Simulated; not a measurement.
# Ge4Re4La2, r2SCAN: a self-consistent calculation at fixed positions

Program: an electronic-structure code (development build), plane waves with its own PAW datasets. The cell is a known structure type with other elements put in, then strained and with its atoms displaced. It was generated, and needn't be a real material.

## Input

Lengths are in Å, energies in eV and positions fractional. Keys for the starting density, mixing and convergence are left out.

```yaml
crystal:
  lattice:
    - [0.002804, 4.319879, -0.081581]
    - [4.403308, 0.002865, 0.040955]
    - [2.10135, 2.368396, -10.95819]
  atoms:
    - { symbol: Ge, position: [0.587043, 0.320233, 0.295963] }
    - { symbol: Ge, position: [0.404966, 0.602788, 0.709205] }
    - { symbol: Re, position: [0.941857, 0.65473, 0.580324] }
    - { symbol: Re, position: [0.976712, 0.241177, 0.462025] }
    - { symbol: Re, position: [0.401931, 0.210771, 0.588586] }
    - { symbol: Re, position: [0.490947, 0.761456, 0.426505] }
    - { symbol: La, position: [0.130324, 0.899048, 0.150745] }
    - { symbol: La, position: [0.864367, 0.038897, 0.845261] }
    - { symbol: Ge, position: [0.718091, 0.460045, 0.060738] }
    - { symbol: Ge, position: [0.282166, 0.551084, 0.91674] }
kpoints:
  mp_grid: { grid: [4, 4, 2], shift: [0.0, 0.0, 0.0] }
magnetization:
  spin_polarized: false
scf:
  occupations: { method: gaussian, width: 0.0587 }
  lower_state_search: "off"
hamiltonian:
  pseudopotentials: { kind: paw }
  xc: r2scan
basis:
  ecutwfc: 500
```

## Result

- Free energy: -73266.3257 eV per cell, -7326.6326 eV per atom (its zero depends on the PAW datasets)
- Energy extrapolated to zero smearing: -73266.3211 eV per cell
- Valence electrons: 138
- k-points at the start of the run: 20
- Spin: not polarised

Electrons near each atom are the smooth valence density's integral over a sphere (radii in Å: Ge 1.40, Re 1.40, La 1.40). The spheres may overlap, only waves up to 11 Å⁻¹ are summed, and the values aren't ionic charges.

| Atom | Electrons |
|---|---|
| Ge 1 | 13.09 |
| Ge 2 | 13.55 |
| Re 3 | 13.86 |
| Re 4 | 13.78 |
| Re 5 | 13.84 |
| Re 6 | 13.57 |
| La 7 | 8.15 |
| La 8 | 8.23 |
| Ge 9 | 13.08 |
| Ge 10 | 13.22 |

Long-wave Fourier components of the smooth valence density, as its integral over the cell times exp(-iG·r), in electrons:

| h k l | d, Å | Re | Im |
|---|---|---|---|
| 0 0 1 | 10.931 | -22.8 | 6.71 |
| 0 0 2 | 5.465 | 19.2 | -3.30 |
| 0 1 0 | 4.332 | -26.7 | -2.02 |
| 0 1 1 | 4.301 | -19.1 | -1.57 |
| 1 0 1 | 4.266 | 19.4 | 4.06 |
| 1 0 0 | 4.206 | -14.1 | -1.76 |
| 0 1 -1 | 3.800 | 3.56 | 10.9 |
| 1 0 2 | 3.778 | 15.2 | -2.23 |
| 0 1 2 | 3.738 | -2.86 | 3.32 |
| 1 0 -1 | 3.654 | -12.3 | -0.72 |
| 0 0 3 | 3.643 | 1.04 | 3.32 |
| 1 0 3 | 3.132 | -12.6 | 6.26 |
| 0 1 -2 | 3.132 | -6.93 | -4.29 |
| 1 1 1 | 3.086 | 2.29 | 0.25 |

This state isn't known to be the ground state.
